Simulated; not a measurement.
# Si4COCl6, r2SCAN: a self-consistent calculation at fixed positions

Program: an electronic-structure code (development build), plane waves with its own PAW datasets. The cell is a known structure type with other elements put in, at an estimated volume. It was generated, and needn't be a real material.

## Input

Lengths are in Å, energies in eV and positions fractional. Keys for the starting density, mixing and convergence are left out.

```yaml
crystal:
  lattice:
    - [5.961802, 3.44205, 2.704113]
    - [-5.961802, 3.44205, 2.704113]
    - [0.0, -6.884101, 2.704113]
  atoms:
    - { symbol: Si, position: [0.3011, 0.301, 0.3011] }
    - { symbol: Si, position: [0.3183, 0.3183, 0.0671] }
    - { symbol: Si, position: [0.0671, 0.3183, 0.3183] }
    - { symbol: Si, position: [0.3183, 0.0671, 0.3183] }
    - { symbol: C, position: [0.5047, 0.5046, 0.5047] }
    - { symbol: O, position: [0.6484, 0.6483, 0.6484] }
    - { symbol: Cl, position: [0.11823, 0.11824, 0.79823] }
    - { symbol: Cl, position: [0.79823, 0.11823, 0.11824] }
    - { symbol: Cl, position: [0.11824, 0.79823, 0.11823] }
    - { symbol: Cl, position: [0.5373, 0.5373, 0.0806] }
    - { symbol: Cl, position: [0.0806, 0.5373, 0.5373] }
    - { symbol: Cl, position: [0.5373, 0.0806, 0.5373] }
kpoints:
  mp_grid: { grid: [3, 3, 3], shift: [0.0, 0.0, 0.0] }
magnetization:
  spin_polarized: false
scf:
  occupations: { method: cold, width: 0.2545 }
  lower_state_search: "off"
hamiltonian:
  pseudopotentials: { kind: paw }
  xc: r2scan
basis:
  ecutwfc: 500
```

## Result

- Free energy: -9868.6793 eV per cell, -822.3899 eV per atom (its zero depends on the PAW datasets)
- Energy extrapolated to zero smearing: -9868.6980 eV per cell
- Valence electrons: 68
- k-points at the start of the run: 10
- Spin: not polarised

Electrons near each atom are the smooth valence density's integral over a sphere (radii in Å: Si 1.40, C 1.06, O 0.95, Cl 1.28). The spheres may overlap, only waves up to 11 Å⁻¹ are summed, and the values aren't ionic charges.

| Atom | Electrons |
|---|---|
| Si 1 | 5.95 |
| Si 2 | 5.14 |
| Si 3 | 5.14 |
| Si 4 | 5.14 |
| C 5 | 5.00 |
| O 6 | 5.96 |
| Cl 7 | 6.43 |
| Cl 8 | 6.43 |
| Cl 9 | 6.43 |
| Cl 10 | 6.44 |
| Cl 11 | 6.44 |
| Cl 12 | 6.44 |

Long-wave Fourier components of the smooth valence density, as its integral over the cell times exp(-iG·r), in electrons:

| h k l | d, Å | Re | Im |
|---|---|---|---|
| 0 0 1 | 6.379 | -3.32 | -7.47 |
| 1 0 0 | 6.379 | -3.32 | -7.47 |
| 0 1 0 | 6.379 | -3.32 | -7.47 |
| 1 0 -1 | 5.962 | 10.2 | 0.00 |
| 0 1 -1 | 5.962 | 10.2 | 0.01 |
| 1 -1 0 | 5.962 | 10.2 | -0.01 |
| 1 1 -1 | 4.356 | 7.32 | 4.08 |
| 1 -1 -1 | 4.356 | 7.32 | -4.08 |
| 1 -1 1 | 4.356 | 7.32 | 4.09 |
| 0 1 1 | 3.775 | 1.34 | -0.50 |
| 1 1 0 | 3.775 | 1.34 | -0.50 |
| 1 0 1 | 3.775 | 1.34 | -0.50 |
| 1 0 -2 | 3.517 | -15.1 | -2.00 |
| 2 0 -1 | 3.517 | -15.1 | 2.00 |

This state isn't known to be the ground state.
